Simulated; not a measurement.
# YClV2O5, r2SCAN: a self-consistent calculation at fixed positions

Program: an electronic-structure code (development build), plane waves with its own PAW datasets. The cell is a known structure type with other elements put in, at an estimated volume. It was generated, and needn't be a real material.

## Input

Lengths are in Å, energies in eV and positions fractional. Keys for the starting density, mixing and convergence are left out.

```yaml
crystal:
  lattice:
    - [3.85671832, 0.0, 0.0]
    - [0.0, 3.83724564, 0.0]
    - [0.0, 0.0, 7.41790462]
  atoms:
    - { symbol: "Y", position: [0.0, 0.0, 0.5] }
    - { symbol: Cl, position: [0.0, 0.0, 0.0] }
    - { symbol: V, position: [0.5, 0.5, 0.26399] }
    - { symbol: V, position: [0.5, 0.5, 0.73601] }
    - { symbol: O, position: [0.5, 0.5, 0.0] }
    - { symbol: O, position: [0.5, 0.0, 0.3137] }
    - { symbol: O, position: [0.5, 0.0, 0.6863] }
    - { symbol: O, position: [0.0, 0.5, 0.3127] }
    - { symbol: O, position: [0.0, 0.5, 0.6873] }
kpoints:
  mp_grid: { grid: [5, 5, 3], shift: [0.5, 0.0, 0.5] }
magnetization:
  spin_polarized: false
scf:
  occupations: { method: fermi_dirac, width: 0.0327 }
  lower_state_search: "off"
hamiltonian:
  pseudopotentials: { kind: paw }
  xc: r2scan
basis:
  ecutwfc: 500
```

## Result

- Free energy: -13627.5839 eV per cell, -1514.1760 eV per atom (its zero depends on the PAW datasets)
- Energy extrapolated to zero smearing: -13627.5600 eV per cell
- Valence electrons: 74
- k-points at the start of the run: 18
- Spin: not polarised

Electrons near each atom are the smooth valence density's integral over a sphere (radii in Å: Y 1.40, Cl 1.28, V 1.40, O 0.95). The spheres may overlap, only waves up to 11 Å⁻¹ are summed, and the values aren't ionic charges.

| Atom | Electrons |
|---|---|
| Y 1 | 8.98 |
| Cl 2 | 6.15 |
| V 3 | 12.74 |
| V 4 | 12.74 |
| O 5 | 5.51 |
| O 6 | 5.75 |
| O 7 | 5.75 |
| O 8 | 5.75 |
| O 9 | 5.75 |

Long-wave Fourier components of the smooth valence density, as its integral over the cell times exp(-iG·r), in electrons:

| h k l | d, Å | Re | Im |
|---|---|---|---|
| 0 0 1 | 7.418 | -8.17 | 0.00 |
| 1 0 0 | 3.857 | -12.5 | 0.00 |
| 0 1 0 | 3.837 | -12.5 | 0.00 |
| 0 0 2 | 3.709 | -16.3 | 0.00 |
| 1 0 1 | 3.422 | -4.93 | 0.00 |
| 1 0 -1 | 3.422 | -4.93 | 0.00 |
| 0 1 1 | 3.408 | -5.03 | 0.00 |
| 0 1 -1 | 3.408 | -5.03 | 0.00 |
| 1 1 0 | 2.720 | 10.1 | 0.00 |
| 1 -1 0 | 2.720 | 10.1 | 0.00 |
| 1 0 2 | 2.673 | 18.1 | 0.00 |
| 1 0 -2 | 2.673 | 18.1 | 0.00 |
| 0 1 2 | 2.667 | 18.2 | 0.00 |
| 0 1 -2 | 2.667 | 18.2 | 0.00 |

This state isn't known to be the ground state.
